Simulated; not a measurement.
# Sr2H2I2, a composed functional: a self-consistent calculation at fixed positions

Program: an electronic-structure code (development build), plane waves with its own PAW datasets. The cell is strained, with displaced atoms. It was generated, and needn't be a real material.

## Input

Lengths are in Å, energies in eV and positions fractional. Keys for the starting density, mixing and convergence are left out.

```yaml
crystal:
  lattice:
    - [4.362129, -0.041987, -0.010754]
    - [-0.041987, 4.393717, -0.017973]
    - [-0.020789, -0.034746, 8.506284]
  atoms:
    - { symbol: Sr, position: [0.99749, 0.51974, 0.189768] }
    - { symbol: Sr, position: [0.473326, 0.016227, 0.79421] }
    - { symbol: H, position: [0.056808, 0.028021, 0.966491] }
    - { symbol: H, position: [0.499286, 0.485342, 0.996325] }
    - { symbol: I, position: [0.981959, 0.439471, 0.696787] }
    - { symbol: I, position: [0.504101, 0.952291, 0.282435] }
kpoints:
  mp_grid: { grid: [4, 4, 2], shift: [0.0, 0.5, 0.5] }
magnetization:
  spin_polarized: false
scf:
  occupations: { method: fermi_dirac }
  lower_state_search: "off"
hamiltonian:
  pseudopotentials: { kind: paw }
  xc: { exchange: { slater: 0.2, rpw86: 0.8 }, correlation: lda }
basis:
  ecutwfc: 420
```

## Result

- Free energy: -22360.6952 eV per cell, -3726.7825 eV per atom (its zero depends on the PAW datasets)
- Energy extrapolated to zero smearing: -22360.6952 eV per cell
- Valence electrons: 56
- k-points at the start of the run: 16
- Spin: not polarised

Electrons near each atom are the smooth valence density's integral over a sphere (radii in Å: Sr 1.40, H 0.66, I 1.40). The spheres may overlap, only waves up to 11 Å⁻¹ are summed, and the values aren't ionic charges.

| Atom | Electrons |
|---|---|
| Sr 1 | 8.03 |
| Sr 2 | 8.05 |
| H 3 | 0.65 |
| H 4 | 0.64 |
| I 5 | 15.24 |
| I 6 | 15.25 |

Long-wave Fourier components of the smooth valence density, as its integral over the cell times exp(-iG·r), in electrons:

| h k l | d, Å | Re | Im |
|---|---|---|---|
| 0 0 1 | 8.506 | -0.63 | 0.01 |
| 0 1 0 | 4.393 | 0.37 | -1.13 |
| 1 0 0 | 4.362 | -0.06 | 0.48 |
| 0 0 2 | 4.253 | -30.0 | -3.44 |
| 0 1 -1 | 3.916 | -8.48 | 11.6 |
| 0 1 1 | 3.890 | 10.0 | -10.3 |
| 1 0 -1 | 3.889 | -1.14 | -13.7 |
| 1 0 1 | 3.873 | -0.91 | 11.4 |
| 1 -1 0 | 3.125 | -27.8 | 3.94 |
| 0 1 -2 | 3.068 | 0.70 | -16.0 |
| 1 1 0 | 3.066 | -26.9 | -7.86 |
| 1 0 -2 | 3.053 | 0.64 | 15.1 |
| 0 1 2 | 3.043 | -5.11 | 15.8 |
| 1 0 2 | 3.037 | 3.06 | -16.7 |

This state isn't known to be the ground state.
